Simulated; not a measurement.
# SnTl2Cl6, PBEsol: a self-consistent calculation at fixed positions

Program: an electronic-structure code (development build), plane waves with its own PAW datasets. The cell matches entry 1010177 of the Crystallography Open Database, at 1.032 times its volume per atom.

## Input

Lengths are in Å, energies in eV and positions fractional. Keys for the starting density, mixing and convergence are left out.

```yaml
crystal:
  lattice:
    - [0.0, 5.037456, 5.037456]
    - [5.037456, 0.0, 5.037456]
    - [5.037456, 5.037456, 0.0]
  atoms:
    - { symbol: Sn, position: [0.0, 0.0, 0.0] }
    - { symbol: Tl, position: [0.25, 0.25, 0.25] }
    - { symbol: Tl, position: [0.75, 0.75, 0.75] }
    - { symbol: Cl, position: [0.76, 0.24, 0.24] }
    - { symbol: Cl, position: [0.24, 0.76, 0.24] }
    - { symbol: Cl, position: [0.24, 0.76, 0.76] }
    - { symbol: Cl, position: [0.76, 0.24, 0.76] }
    - { symbol: Cl, position: [0.24, 0.24, 0.76] }
    - { symbol: Cl, position: [0.76, 0.76, 0.24] }
kpoints:
  mp_grid: { grid: [3, 3, 3], shift: [0.0, 0.0, 0.0] }
magnetization:
  spin_polarized: false
scf:
  occupations: { method: fermi_dirac }
  lower_state_search: "off"
hamiltonian:
  pseudopotentials: { kind: paw }
  xc: pbesol
basis:
  ecutwfc: 420
```

## Result

- Free energy: -34914.8800 eV per cell, -3879.4311 eV per atom (its zero depends on the PAW datasets)
- Energy extrapolated to zero smearing: -34914.8800 eV per cell
- Valence electrons: 82
- k-points at the start of the run: 4
- Spin: not polarised

Electrons near each atom are the smooth valence density's integral over a sphere (radii in Å: Sn 1.40, Tl 1.40, Cl 1.28). The spheres may overlap, only waves up to 11 Å⁻¹ are summed, and the values aren't ionic charges.

| Atom | Electrons |
|---|---|
| Sn 1 | 12.39 |
| Tl 2 | 11.06 |
| Tl 3 | 11.06 |
| Cl 4 | 6.20 |
| Cl 5 | 6.20 |
| Cl 6 | 6.20 |
| Cl 7 | 6.20 |
| Cl 8 | 6.20 |
| Cl 9 | 6.20 |

Long-wave Fourier components of the smooth valence density, as its integral over the cell times exp(-iG·r), in electrons:

| h k l | d, Å | Re | Im |
|---|---|---|---|
| 0 0 1 | 5.817 | 13.8 | 0.00 |
| 0 1 0 | 5.817 | 13.8 | 0.00 |
| 1 0 0 | 5.817 | 13.8 | 0.00 |
| 1 1 1 | 5.817 | 13.8 | 0.00 |
| 0 1 1 | 5.037 | 2.11 | 0.00 |
| 1 0 1 | 5.037 | 2.11 | 0.00 |
| 1 1 0 | 5.037 | 2.11 | 0.00 |
| 1 2 1 | 3.562 | 16.7 | 0.00 |
| 2 1 1 | 3.562 | 16.7 | 0.00 |
| 0 1 -1 | 3.562 | 16.7 | 0.00 |
| 1 0 -1 | 3.562 | 16.7 | 0.00 |
| 1 1 2 | 3.562 | 16.7 | 0.00 |
| 1 -1 0 | 3.562 | 16.7 | 0.00 |
| 0 1 2 | 3.038 | 7.66 | 0.00 |

This state isn't known to be the ground state.
